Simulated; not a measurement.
# BaMnO3, HSE06: a self-consistent calculation at fixed positions

Program: an electronic-structure code (development build), plane waves with its own PAW datasets. The cell is a known structure type with other elements put in, at an estimated volume. It was generated, and needn't be a real material.

## Input

Lengths are in Å, energies in eV and positions fractional. Keys for the starting density, mixing and convergence are left out.

```yaml
crystal:
  lattice:
    - [3.93927502, 0.0, 0.0]
    - [0.0, 3.93927502, 0.0]
    - [0.0, 0.0, 3.93927502]
  atoms:
    - { symbol: Ba, position: [0.5, 0.5, 0.5] }
    - { symbol: Mn, position: [0.0, 0.0, 0.0], spin: 4.5 }
    - { symbol: O, position: [0.5, 0.0, 0.0] }
    - { symbol: O, position: [0.0, 0.5, 0.0] }
    - { symbol: O, position: [0.0, 0.0, 0.5] }
kpoints:
  mp_grid: { grid: [3, 3, 3], shift: [0, 0, 0] }
magnetization:
  spin_polarized: true
scf:
  occupations: { method: fermi_dirac }
hamiltonian:
  pseudopotentials: { kind: paw }
  xc: hse06
basis:
  ecutwfc: 420
```

## Result

The hybrid ran on the mesh above. Its free energy and density were then corrected to a 5×5×5 mesh, by adding the change that a PBE run showed between the two meshes.

- Free energy: -11556.8504 eV per cell, -2311.3701 eV per atom (its zero depends on the PAW datasets)
- Valence electrons: 43
- Spin: collinear
- Total spin moment of the cell: about 3.5 μB

Electrons near each atom are the smooth valence density's integral over a sphere (radii in Å: Ba 1.40, Mn 1.40, O 0.95). The spheres may overlap, only waves up to 11 Å⁻¹ are summed, and the values aren't ionic charges. The spin moments are the program's own, from other spheres that don't overlap.

| Atom | Electrons | Spin moment, μB |
|---|---|---|
| Ba 1 | 7.46 | 0.00 |
| Mn 2 | 15.10 | 2.92 |
| O 3 | 5.69 | 0.12 |
| O 4 | 5.71 | 0.04 |
| O 5 | 5.69 | 0.12 |

Long-wave Fourier components of the smooth valence density, as its integral over the cell times exp(-iG·r), in electrons:

| h k l | d, Å | Re | Im |
|---|---|---|---|
| 0 0 1 | 3.939 | 11.6 | 0.00 |
| 0 1 0 | 3.939 | 11.5 | 0.00 |
| 1 0 0 | 3.939 | 11.6 | 0.00 |
| 0 1 1 | 2.785 | 8.33 | 0.00 |
| 0 1 -1 | 2.785 | 8.33 | 0.00 |
| 1 0 1 | 2.785 | 8.34 | 0.00 |
| 1 0 -1 | 2.785 | 8.34 | 0.00 |
| 1 1 0 | 2.785 | 8.33 | 0.00 |
| 1 -1 0 | 2.785 | 8.33 | 0.00 |
| 1 1 1 | 2.274 | -4.01 | 0.00 |
| 1 1 -1 | 2.274 | -4.01 | 0.00 |
| 1 -1 1 | 2.274 | -4.01 | 0.00 |
| 1 -1 -1 | 2.274 | -4.01 | 0.00 |
| 0 0 2 | 1.970 | 17.0 | 0.00 |

This state isn't known to be the ground state.
